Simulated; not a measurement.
# Sr2SeN2, PBE with spin-orbit coupling: a self-consistent calculation at fixed positions

Program: an electronic-structure code (development build), plane waves with its own PAW datasets. The cell is a known structure type with other elements put in, at an estimated volume. It was generated, and needn't be a real material.

## Input

Lengths are in Å, energies in eV and positions fractional. Keys for the starting density, mixing and convergence are left out.

```yaml
crystal:
  lattice:
    - [0.0, 3.985333, 0.0]
    - [3.985333, 0.0, 0.0]
    - [1.992667, 1.992667, -6.683039]
  atoms:
    - { symbol: Sr, position: [0.3409, 0.3409, 0.3182] }
    - { symbol: Sr, position: [0.6591, 0.6591, 0.6818] }
    - { symbol: Se, position: [0.0, 0.0, 0.0] }
    - { symbol: "N", position: [0.1449, 0.1449, 0.7102] }
    - { symbol: "N", position: [0.8551, 0.8551, 0.2898] }
kpoints:
  mp_grid: { grid: [5, 5, 3], shift: [0.5, 0.5, 0.5] }
magnetization:
  noncollinear: true
  spin_orbit: true
scf:
  occupations: { method: fermi_dirac }
hamiltonian:
  pseudopotentials: { kind: paw_fr }
  xc: pbe
basis:
  ecutwfc: 420
```

## Result

- Free energy: -13328.4712 eV per cell, -2665.6942 eV per atom (its zero depends on the PAW datasets)
- Energy extrapolated to zero smearing: -13328.4146 eV per cell
- Valence electrons: 46
- k-points at the start of the run: 24
- Spin: spinor wavefunctions, with every site's spin moment under 0.01 μB

Electrons near each atom are the smooth valence density's integral over a sphere (radii in Å: Sr 1.40, Se 1.40, N 1.02). The spheres may overlap, only waves up to 11 Å⁻¹ are summed, and the values aren't ionic charges.

| Atom | Electrons |
|---|---|
| Sr 1 | 8.06 |
| Sr 2 | 8.06 |
| Se 3 | 15.28 |
| N 4 | 4.71 |
| N 5 | 4.71 |

Long-wave Fourier components of the smooth valence density, as its integral over the cell times exp(-iG·r), in electrons:

| h k l | d, Å | Re | Im |
|---|---|---|---|
| 0 0 1 | 6.683 | 5.39 | 0.00 |
| 0 1 0 | 3.819 | 10.9 | 0.00 |
| 0 1 1 | 3.819 | 10.9 | 0.00 |
| 1 0 0 | 3.819 | 10.9 | 0.00 |
| 1 0 1 | 3.819 | 10.9 | 0.00 |
| 0 0 2 | 3.341 | -1.83 | 0.00 |
| 0 1 2 | 2.970 | 13.5 | 0.00 |
| 0 1 -1 | 2.970 | 13.5 | 0.00 |
| 1 0 2 | 2.970 | 13.5 | 0.00 |
| 1 0 -1 | 2.970 | 13.5 | 0.00 |
| 1 -1 0 | 2.818 | 25.4 | 0.00 |
| 1 1 1 | 2.818 | 25.4 | 0.00 |
| 1 1 0 | 2.597 | 4.95 | 0.00 |
| 1 -1 1 | 2.597 | 4.95 | 0.00 |

This state isn't known to be the ground state.
